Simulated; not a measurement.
# Co4Sb4S4, r2SCAN: a self-consistent calculation at fixed positions

Program: an electronic-structure code (development build), plane waves with its own PAW datasets. The cell matches entry 9004093 of the Crystallography Open Database, at 0.989 times its volume per atom.

## Input

Lengths are in Å, energies in eV and positions fractional. Keys for the starting density, mixing and convergence are left out.

```yaml
crystal:
  lattice:
    - [4.85570846, 5.83123454, 0.0]
    - [4.85570846, -5.83123454, 0.0]
    - [0.0, 0.0, 3.59519724]
  atoms:
    - { symbol: Co, position: [0.1403, 0.1403, 0.0] }
    - { symbol: Co, position: [0.6403, 0.6403, 0.0] }
    - { symbol: Co, position: [0.1097, 0.6097, 0.5] }
    - { symbol: Co, position: [0.6097, 0.1097, 0.5] }
    - { symbol: Sb, position: [0.2076, 0.8336, 0.0] }
    - { symbol: Sb, position: [0.7076, 0.3336, 0.0] }
    - { symbol: Sb, position: [0.4164, 0.5424, 0.5] }
    - { symbol: Sb, position: [0.9164, 0.0424, 0.5] }
    - { symbol: S, position: [0.04385, 0.41015, 0.0] }
    - { symbol: S, position: [0.54385, 0.91015, 0.0] }
    - { symbol: S, position: [0.33985, 0.20615, 0.5] }
    - { symbol: S, position: [0.83985, 0.70615, 0.5] }
kpoints:
  mp_grid: { grid: [3, 3, 5], shift: [0.5, 0.5, 0.5] }
magnetization:
  spin_polarized: false
scf:
  occupations: { method: fermi_dirac }
hamiltonian:
  pseudopotentials: { kind: paw }
  xc: r2scan
basis:
  ecutwfc: 500
```

## Result

- Free energy: -50150.3043 eV per cell, -4179.1920 eV per atom (its zero depends on the PAW datasets)
- Energy extrapolated to zero smearing: -50150.2846 eV per cell
- Valence electrons: 152
- k-points at the start of the run: 12
- Spin: not polarised

Electrons near each atom are the smooth valence density's integral over a sphere (radii in Å: Co 1.39, Sb 1.40, S 1.32). The spheres may overlap, only waves up to 11 Å⁻¹ are summed, and the values aren't ionic charges.

| Atom | Electrons |
|---|---|
| Co 1 | 17.16 |
| Co 2 | 17.16 |
| Co 3 | 17.16 |
| Co 4 | 17.16 |
| Sb 5 | 13.26 |
| Sb 6 | 13.26 |
| Sb 7 | 13.26 |
| Sb 8 | 13.26 |
| S 9 | 5.49 |
| S 10 | 5.49 |
| S 11 | 5.49 |
| S 12 | 5.49 |

Long-wave Fourier components of the smooth valence density, as its integral over the cell times exp(-iG·r), in electrons:

| h k l | d, Å | Re | Im |
|---|---|---|---|
| 1 1 0 | 4.856 | 17.8 | 0.00 |
| 0 2 0 | 3.731 | 4.60 | -44.7 |
| 2 0 0 | 3.731 | -4.60 | -44.7 |
| 1 -1 1 | 3.060 | 18.7 | -17.7 |
| 1 -1 -1 | 3.060 | 18.7 | -17.7 |
| 2 -2 0 | 2.916 | 48.4 | 24.7 |
| 1 1 1 | 2.889 | 0.00 | -60.3 |
| 1 1 -1 | 2.889 | 0.00 | -60.3 |
| 0 2 1 | 2.589 | -24.8 | 26.8 |
| 0 2 -1 | 2.589 | -24.8 | 26.8 |
| 2 0 1 | 2.589 | -24.8 | -26.8 |
| 2 0 -1 | 2.589 | -24.8 | -26.8 |
| 3 -1 0 | 2.500 | -8.08 | 35.8 |
| 1 -3 0 | 2.500 | -8.08 | 35.8 |

This state isn't known to be the ground state.
